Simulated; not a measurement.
# Mn8Ti4, PBE: a self-consistent calculation at fixed positions

Program: an electronic-structure code (development build), plane waves with its own PAW datasets. The cell is strained, with displaced atoms. It was generated, and needn't be a real material.

## Input

Lengths are in Å, energies in eV and positions fractional. Keys for the starting density, mixing and convergence are left out.

```yaml
crystal:
  lattice:
    - [2.224647, 4.191631, -0.064234]
    - [-2.449233, 4.321296, -0.117517]
    - [0.087514, -0.172348, 7.751588]
  atoms:
    - { symbol: Mn, position: [0.974289, 0.010916, 0.992038] }
    - { symbol: Mn, position: [0.010205, 0.03987, 0.503208] }
    - { symbol: Mn, position: [0.805928, 0.846921, 0.220147] }
    - { symbol: Mn, position: [0.139348, 0.693626, 0.758261] }
    - { symbol: Mn, position: [0.348686, 0.797882, 0.251419] }
    - { symbol: Mn, position: [0.14601, 0.178485, 0.758855] }
    - { symbol: Mn, position: [0.851369, 0.339853, 0.261469] }
    - { symbol: Mn, position: [0.647074, 0.214181, 0.727139] }
    - { symbol: Ti, position: [0.319161, 0.323009, 0.028779] }
    - { symbol: Ti, position: [0.674039, 0.632911, 0.571831] }
    - { symbol: Ti, position: [0.243719, 0.388404, 0.432043] }
    - { symbol: Ti, position: [0.681561, 0.662251, 0.942103] }
kpoints:
  mp_grid: { grid: [5, 4, 3], shift: [0.5, 0.5, 0.5] }
magnetization:
  spin_polarized: false
scf:
  occupations: { method: fermi_dirac }
  lower_state_search: "off"
hamiltonian:
  pseudopotentials: { kind: paw }
  xc: pbe
basis:
  ecutwfc: 420
```

## Result

- Free energy: -41190.3961 eV per cell, -3432.5330 eV per atom (its zero depends on the PAW datasets)
- Energy extrapolated to zero smearing: -41190.1250 eV per cell
- Valence electrons: 168
- k-points at the start of the run: 30
- Spin: not polarised

Electrons near each atom are the smooth valence density's integral over a sphere (radii in Å: Mn 1.40, Ti 1.40). The spheres may overlap, only waves up to 11 Å⁻¹ are summed, and the values aren't ionic charges.

| Atom | Electrons |
|---|---|
| Mn 1 | 15.26 |
| Mn 2 | 15.25 |
| Mn 3 | 15.05 |
| Mn 4 | 15.24 |
| Mn 5 | 15.08 |
| Mn 6 | 15.34 |
| Mn 7 | 15.23 |
| Mn 8 | 15.27 |
| Ti 9 | 11.12 |
| Ti 10 | 11.17 |
| Ti 11 | 11.10 |
| Ti 12 | 11.16 |

Long-wave Fourier components of the smooth valence density, as its integral over the cell times exp(-iG·r), in electrons:

| h k l | d, Å | Re | Im |
|---|---|---|---|
| 0 0 1 | 7.745 | 2.16 | 3.28 |
| 1 1 0 | 4.249 | 17.2 | -7.12 |
| 0 1 0 | 4.187 | 10.2 | -3.54 |
| 1 0 0 | 4.002 | 25.0 | 2.22 |
| 0 0 2 | 3.872 | -20.4 | -0.10 |
| 1 1 -1 | 3.794 | 5.62 | 2.99 |
| 0 1 -1 | 3.746 | -7.86 | 4.84 |
| 1 1 1 | 3.660 | -13.5 | 11.9 |
| 0 1 1 | 3.623 | 17.5 | 4.61 |
| 1 0 -1 | 3.559 | -10.2 | 0.46 |
| 1 0 1 | 3.553 | 6.95 | 4.14 |
| 1 1 -2 | 2.925 | -6.58 | 1.56 |
| 0 1 -2 | 2.901 | -0.95 | 0.23 |
| 1 1 2 | 2.803 | 0.36 | -0.73 |

This state isn't known to be the ground state.
